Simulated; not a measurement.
# Cl6Y2, PBE: a self-consistent calculation at fixed positions

Program: an electronic-structure code (development build), plane waves with its own PAW datasets. The cell is strained, with displaced atoms. It was generated, and needn't be a real material.

## Input

Lengths are in Å, energies in eV and positions fractional. Keys for the starting density, mixing and convergence are left out.

```yaml
crystal:
  lattice:
    - [3.430173, 5.90842, 0.002183]
    - [3.517324, -5.958929, 0.001402]
    - [2.313946, -0.017238, -6.00463]
  atoms:
    - { symbol: Cl, position: [0.218405, 0.223288, 0.74904] }
    - { symbol: Cl, position: [0.789776, 0.788088, 0.263212] }
    - { symbol: "Y", position: [0.177164, 0.845205, 0.996646] }
    - { symbol: "Y", position: [0.832485, 0.181718, 0.99454] }
    - { symbol: Cl, position: [0.402768, 0.041915, 0.234266] }
    - { symbol: Cl, position: [0.960675, 0.597089, 0.76688] }
    - { symbol: Cl, position: [0.598582, 0.955078, 0.761733] }
    - { symbol: Cl, position: [0.036858, 0.395137, 0.240762] }
kpoints:
  mp_grid: { grid: [3, 3, 3], shift: [0.0, 0.5, 0.5] }
magnetization:
  spin_polarized: false
scf:
  occupations: { method: fermi_dirac, width: 0.0221 }
  lower_state_search: "off"
hamiltonian:
  pseudopotentials: { kind: paw }
  xc: pbe
basis:
  ecutwfc: 420
```

## Result

- Free energy: -14192.4423 eV per cell, -1774.0553 eV per atom (its zero depends on the PAW datasets)
- Energy extrapolated to zero smearing: -14192.4423 eV per cell
- Valence electrons: 64
- k-points at the start of the run: 14
- Spin: not polarised

Electrons near each atom are the smooth valence density's integral over a sphere (radii in Å: Cl 1.28, Y 1.40). The spheres may overlap, only waves up to 11 Å⁻¹ are summed, and the values aren't ionic charges.

| Atom | Electrons |
|---|---|
| Cl 1 | 6.24 |
| Cl 2 | 6.22 |
| Y 3 | 8.86 |
| Y 4 | 8.87 |
| Cl 5 | 6.29 |
| Cl 6 | 6.29 |
| Cl 7 | 6.27 |
| Cl 8 | 6.26 |

Long-wave Fourier components of the smooth valence density, as its integral over the cell times exp(-iG·r), in electrons:

| h k l | d, Å | Re | Im |
|---|---|---|---|
| 0 0 1 | 6.006 | 18.6 | 0.44 |
| 1 -1 0 | 5.933 | -12.3 | -0.12 |
| 0 1 0 | 5.723 | 12.4 | -0.90 |
| 1 0 0 | 5.657 | 12.2 | -0.15 |
| 0 1 1 | 5.012 | 9.17 | -1.28 |
| 1 0 1 | 4.967 | 9.00 | -0.77 |
| 1 -1 -1 | 4.221 | -8.76 | -0.42 |
| 1 -1 1 | 4.221 | -9.48 | -0.91 |
| 0 1 -1 | 3.611 | 5.08 | -0.51 |
| 1 0 -1 | 3.594 | 4.48 | -0.43 |
| 1 1 1 | 3.410 | 8.13 | -1.53 |
| 1 -2 0 | 3.397 | -12.9 | -1.53 |
| 2 -1 0 | 3.357 | -12.7 | -0.30 |
| 1 1 0 | 3.242 | -10.4 | -1.17 |

This state isn't known to be the ground state.
